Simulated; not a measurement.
# As4Ti4, a composed functional: a self-consistent calculation at fixed positions

Program: an electronic-structure code (development build), plane waves with its own PAW datasets. The cell is disordered. It was generated, and needn't be a real material.

## Input

Lengths are in Å, energies in eV and positions fractional. Keys for the starting density, mixing and convergence are left out.

```yaml
crystal:
  lattice:
    - [4.985515, 0.605441, 1.459185]
    - [-0.507657, 5.015027, -0.306249]
    - [0.369789, 0.095403, 5.963937]
  atoms:
    - { symbol: As, position: [0.935591, 0.885395, 0.973749] }
    - { symbol: As, position: [0.934976, 0.8623, 0.423] }
    - { symbol: As, position: [0.442101, 0.712425, 0.807206] }
    - { symbol: As, position: [0.886649, 0.511557, 0.723845] }
    - { symbol: Ti, position: [0.873682, 0.327107, 0.252631] }
    - { symbol: Ti, position: [0.457115, 0.71028, 0.248677] }
    - { symbol: Ti, position: [0.447407, 0.199807, 0.000369] }
    - { symbol: Ti, position: [0.325124, 0.192784, 0.558723] }
kpoints:
  mp_grid: { grid: [4, 4, 3], shift: [0.0, 0.0, 0.0] }
magnetization:
  spin_polarized: false
scf:
  occupations: { method: fermi_dirac }
  lower_state_search: "off"
hamiltonian:
  pseudopotentials: { kind: paw }
  xc: { exchange: r2scan, correlation: pbe }
basis:
  ecutwfc: 500
```

## Result

- Free energy: -29472.2363 eV per cell, -3684.0295 eV per atom (its zero depends on the PAW datasets)
- Energy extrapolated to zero smearing: -29472.1057 eV per cell
- Valence electrons: 108
- k-points at the start of the run: 26
- Spin: not polarised

Electrons near each atom are the smooth valence density's integral over a sphere (radii in Å: As 1.40, Ti 1.40). The spheres may overlap, only waves up to 11 Å⁻¹ are summed, and the values aren't ionic charges.

| Atom | Electrons |
|---|---|
| As 1 | 14.29 |
| As 2 | 14.20 |
| As 3 | 14.25 |
| As 4 | 14.33 |
| Ti 5 | 10.71 |
| Ti 6 | 10.80 |
| Ti 7 | 10.72 |
| Ti 8 | 10.64 |

Long-wave Fourier components of the smooth valence density, as its integral over the cell times exp(-iG·r), in electrons:

| h k l | d, Å | Re | Im |
|---|---|---|---|
| 0 0 1 | 5.613 | 4.42 | 4.55 |
| 0 1 0 | 5.042 | 1.66 | 13.8 |
| 1 0 0 | 4.919 | 4.85 | 6.31 |
| 1 0 1 | 4.543 | -4.73 | -1.78 |
| 0 1 -1 | 3.858 | 7.74 | 11.9 |
| 0 1 1 | 3.653 | -2.18 | -5.55 |
| 1 1 0 | 3.558 | -1.05 | -2.50 |
| 1 -1 0 | 3.485 | 8.85 | -8.73 |
| 1 -1 1 | 3.418 | 5.62 | 1.51 |
| 1 1 1 | 3.333 | 11.1 | -8.69 |
| 1 0 -1 | 3.199 | -11.7 | 5.02 |
| 1 0 2 | 2.898 | 1.93 | -3.14 |
| 0 0 2 | 2.807 | -3.77 | 9.78 |
| 1 1 -1 | 2.758 | 3.63 | 14.2 |

This state isn't known to be the ground state.
